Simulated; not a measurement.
# Ru2, PBE: a self-consistent calculation at fixed positions

Program: an electronic-structure code (development build), plane waves with its own PAW datasets. The cell matches entry 1539052 of the Crystallography Open Database, at 0.986 times its volume per atom.

## Input

Lengths are in Å, energies in eV and positions fractional. Keys for the starting density, mixing and convergence are left out.

```yaml
crystal:
  lattice:
    - [1.355569, 2.347911, 0.0]
    - [-1.355569, 2.347911, 0.0]
    - [0.0, 0.0, 4.311545]
  atoms:
    - { symbol: Ru, position: [0.3333, 0.3334, 0.25] }
    - { symbol: Ru, position: [0.6666, 0.6667, 0.75] }
kpoints:
  mp_grid: { grid: [8, 8, 4], shift: [0.0, 0.0, 0.5] }
magnetization:
  spin_polarized: false
scf:
  occupations: { method: cold, width: 0.1574 }
  lower_state_search: "off"
hamiltonian:
  pseudopotentials: { kind: paw }
  xc: pbe
basis:
  ecutwfc: 420
```

## Result

- Free energy: -11757.4007 eV per cell, -5878.7004 eV per atom (its zero depends on the PAW datasets)
- Energy extrapolated to zero smearing: -11757.3997 eV per cell
- Valence electrons: 32
- k-points at the start of the run: 42
- Spin: not polarised

Electrons near each atom are the smooth valence density's integral over a sphere (radii in Å: Ru 1.40). The spheres may overlap, only waves up to 11 Å⁻¹ are summed, and the values aren't ionic charges.

| Atom | Electrons |
|---|---|
| Ru 1 | 15.40 |
| Ru 2 | 15.40 |

Long-wave Fourier components of the smooth valence density, as its integral over the cell times exp(-iG·r), in electrons:

| h k l | d, Å | Re | Im |
|---|---|---|---|
| 0 1 0 | 2.348 | -7.29 | 0.00 |
| 1 0 0 | 2.348 | -7.29 | 0.00 |
| 1 1 0 | 2.348 | -7.29 | 0.00 |
| 0 0 2 | 2.156 | -12.9 | 0.00 |
| 1 0 1 | 2.062 | -10.4 | 0.00 |
| 1 0 -1 | 2.062 | 10.4 | 0.00 |
| 0 1 1 | 2.062 | -10.4 | 0.00 |
| 0 1 -1 | 2.062 | 10.4 | 0.00 |
| 1 1 1 | 2.062 | 10.4 | 0.00 |
| 1 1 -1 | 2.062 | -10.4 | 0.00 |
| 0 1 2 | 1.588 | 3.60 | 0.00 |
| 0 1 -2 | 1.588 | 3.60 | 0.00 |
| 1 0 2 | 1.588 | 3.60 | 0.00 |
| 1 0 -2 | 1.588 | 3.60 | 0.00 |

This state isn't known to be the ground state.
